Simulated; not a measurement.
# CdBr2, a composed functional: a self-consistent calculation at fixed positions

Program: an electronic-structure code (development build), plane waves with its own PAW datasets. The cell is strained, with displaced atoms. It was generated, and needn't be a real material.

## Input

Lengths are in Å, energies in eV and positions fractional. Keys for the starting density, mixing and convergence are left out.

```yaml
crystal:
  lattice:
    - [1.944065, 3.367514, 0.002178]
    - [-2.065035, 3.437356, -0.030408]
    - [0.091664, -2.293965, 6.220166]
  atoms:
    - { symbol: Cd, position: [0.008261, 0.988355, 0.983645] }
    - { symbol: Br, position: [0.252432, 0.236375, 0.758478] }
    - { symbol: Br, position: [0.767067, 0.748174, 0.24455] }
kpoints:
  mp_grid: { grid: [5, 5, 3], shift: [0.5, 0.5, 0.0] }
magnetization:
  spin_polarized: false
scf:
  occupations: { method: fermi_dirac }
  lower_state_search: "off"
hamiltonian:
  pseudopotentials: { kind: paw }
  xc:
    exchange: { pbe: { weight: 1.0, kappa: 1.151, mu: 0.1496 } }
    correlation: lda
basis:
  ecutwfc: 420
```

## Result

- Free energy: -13829.3267 eV per cell, -4609.7756 eV per atom (its zero depends on the PAW datasets)
- Energy extrapolated to zero smearing: -13829.3267 eV per cell
- Valence electrons: 34
- k-points at the start of the run: 38
- Spin: not polarised

Electrons near each atom are the smooth valence density's integral over a sphere (radii in Å: Cd 1.40, Br 1.40). The spheres may overlap, only waves up to 11 Å⁻¹ are summed, and the values aren't ionic charges.

| Atom | Electrons |
|---|---|
| Cd 1 | 18.66 |
| Br 2 | 6.17 |
| Br 3 | 6.12 |

Long-wave Fourier components of the smooth valence density, as its integral over the cell times exp(-iG·r), in electrons:

| h k l | d, Å | Re | Im |
|---|---|---|---|
| 0 0 1 | 6.210 | 18.2 | 1.77 |
| 0 1 0 | 3.435 | 14.8 | 1.08 |
| 1 0 0 | 3.351 | 14.6 | -0.76 |
| 1 1 -1 | 3.350 | 13.4 | -1.17 |
| 0 1 -1 | 3.302 | 7.48 | -0.82 |
| 1 1 0 | 3.187 | 7.55 | 0.38 |
| 1 0 -1 | 3.184 | 7.42 | -1.82 |
| 0 0 2 | 3.105 | 7.40 | 2.93 |
| 0 1 1 | 2.777 | 17.5 | 2.44 |
| 1 0 1 | 2.759 | 17.5 | 0.31 |
| 1 1 -2 | 2.757 | 17.3 | -2.31 |
| 0 1 -2 | 2.577 | 11.3 | -1.63 |
| 1 1 1 | 2.502 | 11.7 | 1.45 |
| 1 0 -2 | 2.500 | 10.8 | -2.96 |

This state isn't known to be the ground state.
